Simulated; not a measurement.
# La2Zn8, r2SCAN: a self-consistent calculation at fixed positions

Program: an electronic-structure code (development build), plane waves with its own PAW datasets. The cell is strained, with displaced atoms. It was generated, and needn't be a real material.

## Input

Lengths are in Å, energies in eV and positions fractional. Keys for the starting density, mixing and convergence are left out.

```yaml
crystal:
  lattice:
    - [3.274385, 5.046171, 0.041118]
    - [3.35992, -5.098759, -0.089468]
    - [0.046688, -0.077525, -6.079668]
  atoms:
    - { symbol: La, position: [0.725638, 0.278234, 0.730025] }
    - { symbol: La, position: [0.256735, 0.728162, 0.261929] }
    - { symbol: Zn, position: [0.155858, 0.847203, 0.739968] }
    - { symbol: Zn, position: [0.843768, 0.14995, 0.23881] }
    - { symbol: Zn, position: [0.398942, 0.614821, 0.753455] }
    - { symbol: Zn, position: [0.609734, 0.386069, 0.247718] }
    - { symbol: Zn, position: [0.219558, 0.209038, 0.003868] }
    - { symbol: Zn, position: [0.786668, 0.786533, 0.50003] }
    - { symbol: Zn, position: [0.780602, 0.799697, 0.983214] }
    - { symbol: Zn, position: [0.205575, 0.204346, 0.491891] }
kpoints:
  mp_grid: { grid: [3, 3, 3], shift: [0.5, 0.5, 0.5] }
magnetization:
  spin_polarized: false
scf:
  occupations: { method: fermi_dirac, width: 0.0681 }
  lower_state_search: "off"
hamiltonian:
  pseudopotentials: { kind: paw }
  xc: r2scan
basis:
  ecutwfc: 500
```

## Result

- Free energy: -39138.2992 eV per cell, -3913.8299 eV per atom (its zero depends on the PAW datasets)
- Energy extrapolated to zero smearing: -39138.2698 eV per cell
- Valence electrons: 118
- k-points at the start of the run: 14
- Spin: not polarised

Electrons near each atom are the smooth valence density's integral over a sphere (radii in Å: La 1.40, Zn 1.40). The spheres may overlap, only waves up to 11 Å⁻¹ are summed, and the values aren't ionic charges.

| Atom | Electrons |
|---|---|
| La 1 | 8.11 |
| La 2 | 8.10 |
| Zn 3 | 11.48 |
| Zn 4 | 11.48 |
| Zn 5 | 11.32 |
| Zn 6 | 11.30 |
| Zn 7 | 11.25 |
| Zn 8 | 11.31 |
| Zn 9 | 11.26 |
| Zn 10 | 11.29 |

Long-wave Fourier components of the smooth valence density, as its integral over the cell times exp(-iG·r), in electrons:

| h k l | d, Å | Re | Im |
|---|---|---|---|
| 0 0 1 | 6.078 | -1.24 | 0.29 |
| 0 1 0 | 5.593 | 5.33 | 0.19 |
| 1 0 0 | 5.511 | 2.98 | 0.52 |
| 1 -1 0 | 5.071 | 24.0 | -0.65 |
| 0 1 1 | 4.170 | -18.1 | -1.31 |
| 1 0 -1 | 4.086 | -15.9 | 1.52 |
| 1 0 1 | 4.079 | 13.4 | -0.39 |
| 0 1 -1 | 4.062 | 19.1 | -0.85 |
| 1 -1 -1 | 3.943 | -0.88 | 1.18 |
| 1 -1 1 | 3.846 | 2.83 | 2.86 |
| 1 1 0 | 3.317 | 13.4 | -0.41 |
| 0 0 2 | 3.039 | -7.75 | -0.29 |
| 1 -2 0 | 3.032 | 5.93 | 0.59 |
| 2 -1 0 | 2.993 | -0.28 | 0.19 |

This state isn't known to be the ground state.
